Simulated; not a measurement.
# Cu2Sc2O4, PBE +U: a self-consistent calculation at fixed positions

Program: an electronic-structure code (development build), plane waves with its own PAW datasets. The cell matches entry 4000167 of the Crystallography Open Database, at 1.011 times its volume per atom.

## Input

Lengths are in Å, energies in eV and positions fractional. Keys for the starting density, mixing and convergence are left out.

```yaml
crystal:
  lattice:
    - [3.25435585, 0.0, 0.0]
    - [-1.62717792, 2.81835728, 0.0]
    - [0.0, 0.0, 11.47385779]
  atoms:
    - { symbol: Cu, position: [0.3333, 0.6667, 0.25] }
    - { symbol: Cu, position: [0.6666, 0.3333, 0.75] }
    - { symbol: Sc, position: [0.0, 0.0, 0.0] }
    - { symbol: Sc, position: [0.0, 0.0, 0.5] }
    - { symbol: O, position: [0.3333, 0.6667, 0.08994] }
    - { symbol: O, position: [0.6666, 0.3333, 0.58994] }
    - { symbol: O, position: [0.3333, 0.6667, 0.41006] }
    - { symbol: O, position: [0.6667, 0.3334, 0.91006] }
kpoints:
  mp_grid: { grid: [6, 6, 2], shift: [0.0, 0.0, 0.0] }
magnetization:
  spin_polarized: true
scf:
  occupations: { method: fermi_dirac }
hamiltonian:
  pseudopotentials: { kind: paw }
  xc: pbe
  hubbard:
    projectors: all-electron-ortho-atomic
    sites: [{ species: Cu, l: d, u_eff: 1.95 }]
basis:
  ecutwfc: 420
```

## Result

- Free energy: -19800.1999 eV per cell, -2475.0250 eV per atom (its zero depends on the PAW datasets)
- Energy extrapolated to zero smearing: -19800.1999 eV per cell
- Valence electrons: 84
- k-points at the start of the run: 40
- Spin: collinear, with every site's spin moment under 0.01 μB

Electrons near each atom are the smooth valence density's integral over a sphere (radii in Å: Cu 1.40, Sc 1.40, O 0.95). The spheres may overlap, only waves up to 11 Å⁻¹ are summed, and the values aren't ionic charges.

| Atom | Electrons |
|---|---|
| Cu 1 | 18.96 |
| Cu 2 | 18.96 |
| Sc 3 | 9.86 |
| Sc 4 | 9.86 |
| O 5 | 5.76 |
| O 6 | 5.76 |
| O 7 | 5.76 |
| O 8 | 5.76 |

Long-wave Fourier components of the smooth valence density, as its integral over the cell times exp(-iG·r), in electrons:

| h k l | d, Å | Re | Im |
|---|---|---|---|
| 0 0 2 | 5.737 | -7.25 | 0.00 |
| 0 0 4 | 2.869 | 29.7 | 0.00 |
| 0 1 0 | 2.818 | -10.9 | 0.00 |
| 1 0 0 | 2.818 | -10.9 | -0.01 |
| 1 -1 0 | 2.818 | -10.9 | -0.01 |
| 0 1 1 | 2.737 | 31.9 | 0.00 |
| 0 1 -1 | 2.737 | -31.9 | 0.00 |
| 1 0 1 | 2.737 | -31.9 | -0.01 |
| 1 0 -1 | 2.737 | 31.9 | 0.01 |
| 1 -1 1 | 2.737 | 31.9 | 0.01 |
| 1 -1 -1 | 2.737 | -31.9 | -0.01 |
| 0 1 2 | 2.530 | 20.7 | 0.00 |
| 0 1 -2 | 2.530 | 20.7 | 0.00 |
| 1 0 2 | 2.530 | 20.7 | 0.01 |

This state isn't known to be the ground state.
